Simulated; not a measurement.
# Sr2ReO6Mg, PBE: a self-consistent calculation at fixed positions

Program: an electronic-structure code (development build), plane waves with its own PAW datasets. The cell is a known structure type with other elements put in, then strained and with its atoms displaced. It was generated, and needn't be a real material.

## Input

Lengths are in Å, energies in eV and positions fractional. Keys for the starting density, mixing and convergence are left out.

```yaml
crystal:
  lattice:
    - [0.01696, 3.886918, 3.903795]
    - [3.918837, 0.008727, 3.912028]
    - [3.913915, 3.890229, 0.013649]
  atoms:
    - { symbol: Sr, position: [0.229761, 0.28609, 0.282791], spin: 0.0 }
    - { symbol: Sr, position: [0.703999, 0.809659, 0.76831], spin: 0.0 }
    - { symbol: Re, position: [0.022852, 0.965497, 0.010755], spin: 2.0 }
    - { symbol: O, position: [0.797369, 0.23261, 0.232069], spin: 0.0 }
    - { symbol: O, position: [0.267524, 0.74532, 0.226771], spin: 0.0 }
    - { symbol: O, position: [0.276689, 0.741513, 0.732055], spin: 0.0 }
    - { symbol: O, position: [0.792198, 0.216206, 0.753562], spin: 0.0 }
    - { symbol: O, position: [0.231256, 0.269681, 0.734745], spin: 0.0 }
    - { symbol: O, position: [0.730573, 0.767288, 0.259036], spin: 0.0 }
    - { symbol: Mg, position: [0.495305, 0.477135, 0.501962], spin: 0.0 }
kpoints:
  mp_grid: { grid: [4, 4, 4], shift: [0.0, 0.0, 0.0] }
magnetization:
  spin_polarized: true
scf:
  occupations: { method: gaussian, width: 0.0213 }
hamiltonian:
  pseudopotentials: { kind: paw }
  xc: pbe
basis:
  ecutwfc: 420
```

## Result

- Free energy: -23293.0127 eV per cell, -2329.3013 eV per atom (its zero depends on the PAW datasets)
- Energy extrapolated to zero smearing: -23293.0122 eV per cell
- Valence electrons: 81
- k-points at the start of the run: 36
- Spin: collinear
- Total spin moment of the cell: about 1.0 μB

Electrons near each atom are the smooth valence density's integral over a sphere (radii in Å: Sr 1.40, Re 1.40, O 0.95, Mg 1.40). The spheres may overlap, only waves up to 11 Å⁻¹ are summed, and the values aren't ionic charges. The spin moments are the program's own, from other spheres that don't overlap.

| Atom | Electrons | Spin moment, μB |
|---|---|---|
| Sr 1 | 8.13 | 0.01 |
| Sr 2 | 8.13 | 0.01 |
| Re 3 | 14.87 | 0.35 |
| O 4 | 5.76 | 0.02 |
| O 5 | 5.87 | 0.03 |
| O 6 | 5.74 | 0.05 |
| O 7 | 5.78 | 0.01 |
| O 8 | 5.78 | 0.01 |
| O 9 | 5.73 | 0.04 |
| Mg 10 | 10.39 | 0.00 |

Long-wave Fourier components of the smooth valence density, as its integral over the cell times exp(-iG·r), in electrons:

| h k l | d, Å | Re | Im |
|---|---|---|---|
| 1 1 1 | 4.516 | 4.53 | -1.38 |
| 0 1 0 | 4.502 | 4.61 | 0.92 |
| 0 0 1 | 4.495 | 2.08 | -0.38 |
| 1 0 0 | 4.490 | 2.95 | -2.34 |
| 0 1 1 | 3.908 | 17.1 | 6.87 |
| 1 1 0 | 3.901 | 15.8 | 0.96 |
| 1 0 1 | 3.884 | 16.1 | -1.07 |
| 1 2 1 | 2.769 | 12.2 | 0.69 |
| 1 1 2 | 2.759 | 13.2 | -3.54 |
| 2 1 1 | 2.754 | 13.7 | -1.94 |
| 1 0 -1 | 2.753 | 13.7 | 2.71 |
| 1 -1 0 | 2.751 | 13.0 | 7.87 |
| 0 1 -1 | 2.751 | 13.6 | 2.39 |
| 1 2 2 | 2.361 | 1.25 | -0.79 |

This state isn't known to be the ground state.
